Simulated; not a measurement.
# Nb4Ni4Ge3P, r2SCAN: a self-consistent calculation at fixed positions

Program: an electronic-structure code (development build), plane waves with its own PAW datasets. The cell is a crystal's, with a point defect. It was generated, and needn't be a real material.

## Input

Lengths are in Å, energies in eV and positions fractional. Keys for the starting density, mixing and convergence are left out.

```yaml
crystal:
  lattice:
    - [6.16305, 0.007589, -0.005952]
    - [0.004532, 3.675652, -0.003801]
    - [-0.006806, -0.00728, 7.049871]
  atoms:
    - { symbol: Nb, position: [0.032466, 0.277052, 0.689051] }
    - { symbol: Nb, position: [0.508373, 0.765035, 0.178796] }
    - { symbol: Nb, position: [0.498304, 0.266407, 0.823498] }
    - { symbol: Nb, position: [0.97907, 0.747862, 0.338814] }
    - { symbol: Ni, position: [0.137148, 0.269476, 0.060197] }
    - { symbol: Ni, position: [0.351401, 0.734714, 0.558419] }
    - { symbol: Ni, position: [0.621545, 0.276633, 0.411128] }
    - { symbol: Ni, position: [0.8509, 0.735807, 0.929693] }
    - { symbol: Ge, position: [0.278824, 0.255472, 0.393323] }
    - { symbol: Ge, position: [0.207805, 0.736734, 0.880138] }
    - { symbol: P, position: [0.762659, 0.212589, 0.111677] }
    - { symbol: Ge, position: [0.701158, 0.741344, 0.633851] }
kpoints:
  mp_grid: { grid: [3, 5, 3], shift: [0.0, 0.5, 0.0] }
magnetization:
  spin_polarized: false
scf:
  occupations: { method: fermi_dirac }
  lower_state_search: "off"
hamiltonian:
  pseudopotentials: { kind: paw }
  xc: r2scan
basis:
  ecutwfc: 500
```

## Result

- Free energy: -55308.7639 eV per cell, -4609.0637 eV per atom (its zero depends on the PAW datasets)
- Energy extrapolated to zero smearing: -55308.6452 eV per cell
- Valence electrons: 171
- k-points at the start of the run: 23
- Spin: not polarised

Electrons near each atom are the smooth valence density's integral over a sphere (radii in Å: Nb 1.40, Ni 1.38, Ge 1.40, P 1.39). The spheres may overlap, only waves up to 11 Å⁻¹ are summed, and the values aren't ionic charges.

| Atom | Electrons |
|---|---|
| Nb 1 | 11.54 |
| Nb 2 | 11.54 |
| Nb 3 | 11.55 |
| Nb 4 | 11.34 |
| Ni 5 | 18.23 |
| Ni 6 | 18.51 |
| Ni 7 | 18.41 |
| Ni 8 | 18.38 |
| Ge 9 | 14.00 |
| Ge 10 | 13.99 |
| P 11 | 5.32 |
| Ge 12 | 13.74 |

Long-wave Fourier components of the smooth valence density, as its integral over the cell times exp(-iG·r), in electrons:

| h k l | d, Å | Re | Im |
|---|---|---|---|
| 0 0 1 | 7.050 | -5.55 | 6.70 |
| 1 0 0 | 6.163 | -4.01 | -10.1 |
| 1 0 -1 | 4.644 | 27.7 | -5.24 |
| 1 0 1 | 4.636 | 24.2 | 3.22 |
| 0 1 0 | 3.676 | -9.94 | 8.56 |
| 0 0 2 | 3.525 | 20.6 | 14.4 |
| 0 1 -1 | 3.262 | 21.0 | 6.79 |
| 0 1 1 | 3.256 | -18.1 | 1.41 |
| 1 1 0 | 3.160 | -12.3 | 3.49 |
| 1 -1 0 | 3.153 | 11.2 | -1.17 |
| 2 0 0 | 3.082 | -10.3 | -9.59 |
| 1 0 -2 | 3.062 | 5.24 | -9.43 |
| 1 0 2 | 3.057 | -1.20 | -6.09 |
| 1 1 -1 | 2.887 | -20.6 | -0.57 |

This state isn't known to be the ground state.
